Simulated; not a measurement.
# Cl8Ca4Zn2, r2SCAN: a self-consistent calculation at fixed positions

Program: an electronic-structure code (development build), plane waves with its own PAW datasets. The cell is a known structure type with other elements put in, then strained and with its atoms displaced. It was generated, and needn't be a real material.

## Input

Lengths are in Å, energies in eV and positions fractional. Keys for the starting density, mixing and convergence are left out.

```yaml
crystal:
  lattice:
    - [-0.020825, 5.524754, 5.524172]
    - [5.453503, 0.038752, 5.464595]
    - [5.497109, 5.508783, -0.004854]
  atoms:
    - { symbol: Cl, position: [0.278123, 0.241743, 0.254917] }
    - { symbol: Cl, position: [0.273992, 0.749296, 0.746391] }
    - { symbol: Cl, position: [0.249267, 0.221478, 0.765142] }
    - { symbol: Cl, position: [0.737086, 0.247671, 0.748053] }
    - { symbol: Cl, position: [0.733998, 0.237952, 0.267862] }
    - { symbol: Cl, position: [0.748822, 0.744289, 0.744359] }
    - { symbol: Cl, position: [0.241782, 0.736663, 0.258494] }
    - { symbol: Cl, position: [0.776127, 0.763786, 0.236073] }
    - { symbol: Ca, position: [0.501736, 0.486718, 0.531222] }
    - { symbol: Ca, position: [0.028496, 0.496743, 0.48617] }
    - { symbol: Ca, position: [0.500086, 0.518168, 0.001693] }
    - { symbol: Ca, position: [0.516465, 0.989804, 0.496147] }
    - { symbol: Zn, position: [0.133026, 0.106933, 0.131635] }
    - { symbol: Zn, position: [0.906214, 0.884469, 0.8697] }
kpoints:
  mp_grid: { grid: [3, 3, 3], shift: [0.0, 0.5, 0.5] }
magnetization:
  spin_polarized: false
scf:
  occupations: { method: gaussian, width: 0.0376 }
  lower_state_search: "off"
hamiltonian:
  pseudopotentials: { kind: paw }
  xc: r2scan
basis:
  ecutwfc: 500
```

## Result

- Free energy: -22629.1836 eV per cell, -1616.3703 eV per atom (its zero depends on the PAW datasets)
- Energy extrapolated to zero smearing: -22629.1835 eV per cell
- Valence electrons: 120
- k-points at the start of the run: 14
- Spin: not polarised

Electrons near each atom are the smooth valence density's integral over a sphere (radii in Å: Cl 1.28, Ca 1.40, Zn 1.40). The spheres may overlap, only waves up to 11 Å⁻¹ are summed, and the values aren't ionic charges.

| Atom | Electrons |
|---|---|
| Cl 1 | 6.32 |
| Cl 2 | 6.36 |
| Cl 3 | 6.32 |
| Cl 4 | 6.34 |
| Cl 5 | 6.31 |
| Cl 6 | 6.30 |
| Cl 7 | 6.37 |
| Cl 8 | 6.31 |
| Ca 9 | 8.51 |
| Ca 10 | 8.53 |
| Ca 11 | 8.54 |
| Ca 12 | 8.60 |
| Zn 13 | 11.37 |
| Zn 14 | 11.41 |

Long-wave Fourier components of the smooth valence density, as its integral over the cell times exp(-iG·r), in electrons:

| h k l | d, Å | Re | Im |
|---|---|---|---|
| 1 0 0 | 6.380 | -2.25 | -2.47 |
| 0 0 1 | 6.356 | -2.28 | 0.56 |
| 1 1 1 | 6.348 | 7.27 | 0.44 |
| 0 1 0 | 6.288 | 1.78 | 1.08 |
| 1 0 1 | 5.497 | 0.64 | -2.95 |
| 1 1 0 | 5.496 | 3.38 | 3.28 |
| 0 1 1 | 5.485 | 0.83 | 0.59 |
| 2 1 1 | 3.906 | -18.9 | 1.11 |
| 1 0 -1 | 3.906 | 19.5 | 0.41 |
| 1 1 2 | 3.891 | -19.7 | -1.96 |
| 1 -1 0 | 3.875 | 19.2 | -2.21 |
| 0 1 -1 | 3.868 | 19.1 | 2.53 |
| 1 2 1 | 3.860 | -18.5 | 4.61 |
| 2 1 0 | 3.332 | -24.1 | 3.61 |

This state isn't known to be the ground state.
